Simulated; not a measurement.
# K2OsSi6, PBE: a self-consistent calculation at fixed positions

Program: an electronic-structure code (development build), plane waves with its own PAW datasets. The cell is a known structure type with other elements put in, at an estimated volume. It was generated, and needn't be a real material.

## Input

Lengths are in Å, energies in eV and positions fractional. Keys for the starting density, mixing and convergence are left out.

```yaml
crystal:
  lattice:
    - [0.0, 4.405542, 4.405542]
    - [4.405542, 0.0, 4.405542]
    - [4.405542, 4.405542, 0.0]
  atoms:
    - { symbol: K, position: [0.25, 0.25, 0.25] }
    - { symbol: K, position: [0.75, 0.75, 0.75] }
    - { symbol: Os, position: [0.0, 0.0, 0.0] }
    - { symbol: Si, position: [0.757, 0.243, 0.243] }
    - { symbol: Si, position: [0.243, 0.757, 0.243] }
    - { symbol: Si, position: [0.243, 0.757, 0.757] }
    - { symbol: Si, position: [0.757, 0.243, 0.757] }
    - { symbol: Si, position: [0.243, 0.243, 0.757] }
    - { symbol: Si, position: [0.757, 0.757, 0.243] }
kpoints:
  mp_grid: { grid: [4, 4, 4], shift: [0.0, 0.0, 0.0] }
magnetization:
  spin_polarized: false
scf:
  occupations: { method: fermi_dirac }
  lower_state_search: "off"
hamiltonian:
  pseudopotentials: { kind: paw }
  xc: pbe
basis:
  ecutwfc: 420
```

## Result

- Free energy: -18265.9989 eV per cell, -2029.5554 eV per atom (its zero depends on the PAW datasets)
- Energy extrapolated to zero smearing: -18265.9393 eV per cell
- Valence electrons: 58
- k-points at the start of the run: 8
- Spin: not polarised

Electrons near each atom are the smooth valence density's integral over a sphere (radii in Å: K 1.40, Os 1.40, Si 1.40). The spheres may overlap, only waves up to 11 Å⁻¹ are summed, and the values aren't ionic charges.

| Atom | Electrons |
|---|---|
| K 1 | 8.05 |
| K 2 | 8.05 |
| Os 3 | 16.40 |
| Si 4 | 3.46 |
| Si 5 | 3.46 |
| Si 6 | 3.46 |
| Si 7 | 3.46 |
| Si 8 | 3.46 |
| Si 9 | 3.46 |

Long-wave Fourier components of the smooth valence density, as its integral over the cell times exp(-iG·r), in electrons:

| h k l | d, Å | Re | Im |
|---|---|---|---|
| 0 0 1 | 5.087 | 13.6 | 0.00 |
| 0 1 0 | 5.087 | 13.6 | 0.00 |
| 1 0 0 | 5.087 | 13.6 | 0.00 |
| 1 1 1 | 5.087 | 13.6 | 0.00 |
| 0 1 1 | 4.405 | 3.43 | 0.00 |
| 1 0 1 | 4.405 | 3.43 | 0.00 |
| 1 1 0 | 4.405 | 3.43 | 0.00 |
| 1 2 1 | 3.115 | 17.8 | 0.00 |
| 2 1 1 | 3.115 | 17.8 | 0.00 |
| 0 1 -1 | 3.115 | 17.8 | 0.00 |
| 1 0 -1 | 3.115 | 17.8 | 0.00 |
| 1 1 2 | 3.115 | 17.8 | 0.00 |
| 1 -1 0 | 3.115 | 17.8 | 0.00 |
| 0 1 2 | 2.657 | 8.04 | 0.00 |

This state isn't known to be the ground state.
